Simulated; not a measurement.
# CaMg2Sb2, r2SCAN: a self-consistent calculation at fixed positions

Program: an electronic-structure code (development build), plane waves with its own PAW datasets. The cell is strained, with displaced atoms. It was generated, and needn't be a real material.

## Input

Lengths are in Å, energies in eV and positions fractional. Keys for the starting density, mixing and convergence are left out.

```yaml
crystal:
  lattice:
    - [4.672895, -0.000804, -0.000684]
    - [-2.337144, 4.046744, 0.00022]
    - [-0.001113, -0.000229, 7.600448]
  atoms:
    - { symbol: Ca, position: [0.003308, 0.025107, 0.949694] }
    - { symbol: Mg, position: [0.355519, 0.671538, 0.644209] }
    - { symbol: Mg, position: [0.651119, 0.341371, 0.340006] }
    - { symbol: Sb, position: [0.24191, 0.595643, 0.23243] }
    - { symbol: Sb, position: [0.719291, 0.394988, 0.775386] }
kpoints:
  mp_grid: { grid: [5, 5, 3], shift: [0.0, 0.0, 0.5] }
magnetization:
  spin_polarized: false
scf:
  occupations: { method: methfessel_paxton, width: 0.0162 }
  lower_state_search: "off"
hamiltonian:
  pseudopotentials: { kind: paw }
  xc: r2scan
basis:
  ecutwfc: 500
```

## Result

- Free energy: -18676.1084 eV per cell, -3735.2217 eV per atom (its zero depends on the PAW datasets)
- Energy extrapolated to zero smearing: -18676.1084 eV per cell
- Valence electrons: 60
- k-points at the start of the run: 38
- Spin: not polarised

Electrons near each atom are the smooth valence density's integral over a sphere (radii in Å: Ca 1.40, Mg 1.40, Sb 1.40). The spheres may overlap, only waves up to 11 Å⁻¹ are summed, and the values aren't ionic charges.

| Atom | Electrons |
|---|---|
| Ca 1 | 8.44 |
| Mg 2 | 8.84 |
| Mg 3 | 8.89 |
| Sb 4 | 13.29 |
| Sb 5 | 13.36 |

Long-wave Fourier components of the smooth valence density, as the integral over the cell of the density times exp(-iG·r), in electrons:

| h k l | d, Å | Re | Im |
|---|---|---|---|
| 0 0 1 | 7.600 | 1.43 | 2.04 |
| 1 -1 0 | 4.047 | -11.0 | -0.26 |
| 0 1 0 | 4.046 | -19.2 | -1.29 |
| 1 0 0 | 4.046 | -4.14 | -0.15 |
| 0 0 2 | 3.800 | -20.4 | 4.46 |
| 1 -1 -1 | 3.573 | 2.45 | -3.76 |
| 1 -1 1 | 3.572 | 13.4 | 3.28 |
| 1 0 -1 | 3.572 | 21.1 | 1.18 |
| 0 1 -1 | 3.572 | 6.55 | -5.03 |
| 0 1 1 | 3.572 | 9.77 | 0.96 |
| 1 0 1 | 3.571 | 0.79 | 0.29 |
| 1 -1 -2 | 2.771 | -0.76 | -0.99 |
| 1 0 -2 | 2.770 | 22.5 | -3.91 |
| 0 1 -2 | 2.770 | 5.34 | -1.68 |

This state isn't known to be the ground state.
